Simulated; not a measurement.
# Ba3V2O8, PBE +U: a self-consistent calculation at fixed positions

Program: an electronic-structure code (development build), plane waves with its own PAW datasets. The cell is strained, with displaced atoms. It was generated, and needn't be a real material.

## Input

Lengths are in Å, energies in eV and positions fractional. Keys for the starting density, mixing and convergence are left out.

```yaml
crystal:
  lattice:
    - [2.89801967, 1.53505313, 6.94221881]
    - [-2.98047305, 1.54871536, 6.97259215]
    - [-0.02939485, -3.62849575, 7.08551257]
  atoms:
    - { symbol: Ba, position: [0.01513357, 0.99724489, 0.98890858] }
    - { symbol: Ba, position: [0.77979127, 0.80071416, 0.81312001] }
    - { symbol: Ba, position: [0.20620878, 0.19624413, 0.20392483] }
    - { symbol: V, position: [0.60807337, 0.59879476, 0.58134342], spin: 2.0 }
    - { symbol: V, position: [0.40060889, 0.42182646, 0.39365628], spin: 2.0 }
    - { symbol: O, position: [0.66770381, 0.66612547, 0.67465097] }
    - { symbol: O, position: [0.31178609, 0.35834623, 0.32685777] }
    - { symbol: O, position: [0.75519234, 0.2271108, 0.71313014] }
    - { symbol: O, position: [0.71045045, 0.71834043, 0.26523852] }
    - { symbol: O, position: [0.24128456, 0.70641209, 0.74925274] }
    - { symbol: O, position: [0.25109972, 0.75726707, 0.28540572] }
    - { symbol: O, position: [0.71278093, 0.30989684, 0.27678075] }
    - { symbol: O, position: [0.27809138, 0.24767036, 0.77235572] }
kpoints:
  mp_grid: { grid: [4, 4, 4], shift: [0.0, 0.0, 0.5] }
magnetization:
  spin_polarized: true
scf:
  occupations: { method: fermi_dirac }
hamiltonian:
  pseudopotentials: { kind: paw }
  xc: pbe
  hubbard:
    projectors: all-electron-ortho-atomic
    sites: [{ species: V, l: d, u_eff: 6.64 }]
basis:
  ecutwfc: 420
```

## Result

- Free energy: -28213.4573 eV per cell, -2170.2659 eV per atom (its zero depends on the PAW datasets)
- Energy extrapolated to zero smearing: -28213.4573 eV per cell
- Valence electrons: 104
- k-points at the start of the run: 32
- Spin: collinear, with every site's spin moment under 0.01 μB

Electrons near each atom are the smooth valence density's integral over a sphere (radii in Å: Ba 1.40, V 1.40, O 0.95). The spheres may overlap, only waves up to 11 Å⁻¹ are summed, and the values aren't ionic charges.

| Atom | Electrons |
|---|---|
| Ba 1 | 7.37 |
| Ba 2 | 7.36 |
| Ba 3 | 7.35 |
| V 4 | 15.04 |
| V 5 | 15.94 |
| O 6 | 5.88 |
| O 7 | 5.91 |
| O 8 | 5.65 |
| O 9 | 5.78 |
| O 10 | 5.66 |
| O 11 | 5.78 |
| O 12 | 5.91 |
| O 13 | 5.63 |

Long-wave Fourier components of the smooth valence density, as its integral over the cell times exp(-iG·r), in electrons:

| h k l | d, Å | Re | Im |
|---|---|---|---|
| 1 1 1 | 6.993 | 1.29 | -0.60 |
| 0 0 1 | 5.076 | -15.0 | -0.92 |
| 0 1 0 | 4.956 | -17.0 | 1.84 |
| 1 0 0 | 4.915 | -15.3 | -0.71 |
| 0 1 1 | 4.648 | 11.4 | 3.26 |
| 1 0 1 | 4.630 | 6.91 | -0.14 |
| 1 1 0 | 4.543 | 8.90 | -1.70 |
| 1 1 2 | 3.777 | -18.5 | -1.31 |
| 1 2 1 | 3.635 | -18.4 | 1.48 |
| 2 1 1 | 3.595 | -18.1 | 0.98 |
| 2 2 2 | 3.497 | -23.7 | -1.09 |
| 1 2 2 | 3.296 | 20.8 | -0.94 |
| 2 1 2 | 3.271 | 19.7 | 0.32 |
| 2 2 1 | 3.179 | 20.0 | -1.23 |

This state isn't known to be the ground state.
